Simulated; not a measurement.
# InLu3N, a composed functional: a self-consistent calculation at fixed positions

Program: an electronic-structure code (development build), plane waves with its own PAW datasets. The cell is strained, with displaced atoms. It was generated, and needn't be a real material.

## Input

Lengths are in Å, energies in eV and positions fractional. Keys for the starting density, mixing and convergence are left out.

```yaml
crystal:
  lattice:
    - [4.820823, -0.054658, -0.075184]
    - [-0.054658, 4.595972, 0.223467]
    - [-0.075184, 0.223467, 4.675343]
  atoms:
    - { symbol: In, position: [0.96215, 0.003294, 0.0069] }
    - { symbol: Lu, position: [0.497533, 0.518658, 0.007399] }
    - { symbol: Lu, position: [0.991183, 0.452665, 0.476094] }
    - { symbol: Lu, position: [0.475054, 0.000328, 0.437996] }
    - { symbol: "N", position: [0.483247, 0.503362, 0.501452] }
kpoints:
  mp_grid: { grid: [4, 4, 4], shift: [0.0, 0.0, 0.5] }
magnetization:
  spin_polarized: false
scf:
  occupations: { method: methfessel_paxton, width: 0.1774 }
  lower_state_search: "off"
hamiltonian:
  pseudopotentials: { kind: paw }
  xc: { exchange: r2scan, correlation: pbe }
basis:
  ecutwfc: 500
```

## Result

- Free energy: -50225.6358 eV per cell, -10045.1272 eV per atom (its zero depends on the PAW datasets)
- Energy extrapolated to zero smearing: -50225.6361 eV per cell
- Valence electrons: 93
- k-points at the start of the run: 32
- Spin: not polarised

Electrons near each atom are the smooth valence density's integral over a sphere (radii in Å: In 1.40, Lu 1.40, N 1.02). The spheres may overlap, only waves up to 11 Å⁻¹ are summed, and the values aren't ionic charges.

| Atom | Electrons |
|---|---|
| In 1 | 11.63 |
| Lu 2 | 22.99 |
| Lu 3 | 22.92 |
| Lu 4 | 23.03 |
| N 5 | 4.94 |

Long-wave Fourier components of the smooth valence density, as its integral over the cell times exp(-iG·r), in electrons:

| h k l | d, Å | Re | Im |
|---|---|---|---|
| 1 0 0 | 4.818 | -15.1 | -0.46 |
| 0 0 1 | 4.657 | -13.2 | -12.5 |
| 0 1 0 | 4.579 | -13.9 | -3.84 |
| 0 1 1 | 3.434 | -6.36 | 3.36 |
| 1 0 -1 | 3.400 | -6.84 | -0.87 |
| 1 -1 0 | 3.355 | -5.80 | 6.51 |
| 1 0 1 | 3.300 | -8.51 | 8.22 |
| 1 1 0 | 3.285 | -5.06 | -8.75 |
| 0 1 -1 | 3.119 | -4.94 | 10.6 |
| 1 -1 -1 | 2.848 | 51.5 | -5.55 |
| 1 1 1 | 2.748 | 47.8 | 14.8 |
| 1 1 -1 | 2.626 | 49.8 | 0.02 |
| 1 -1 1 | 2.612 | 48.0 | 9.15 |
| 2 0 0 | 2.409 | 51.8 | 10.0 |

This state isn't known to be the ground state.
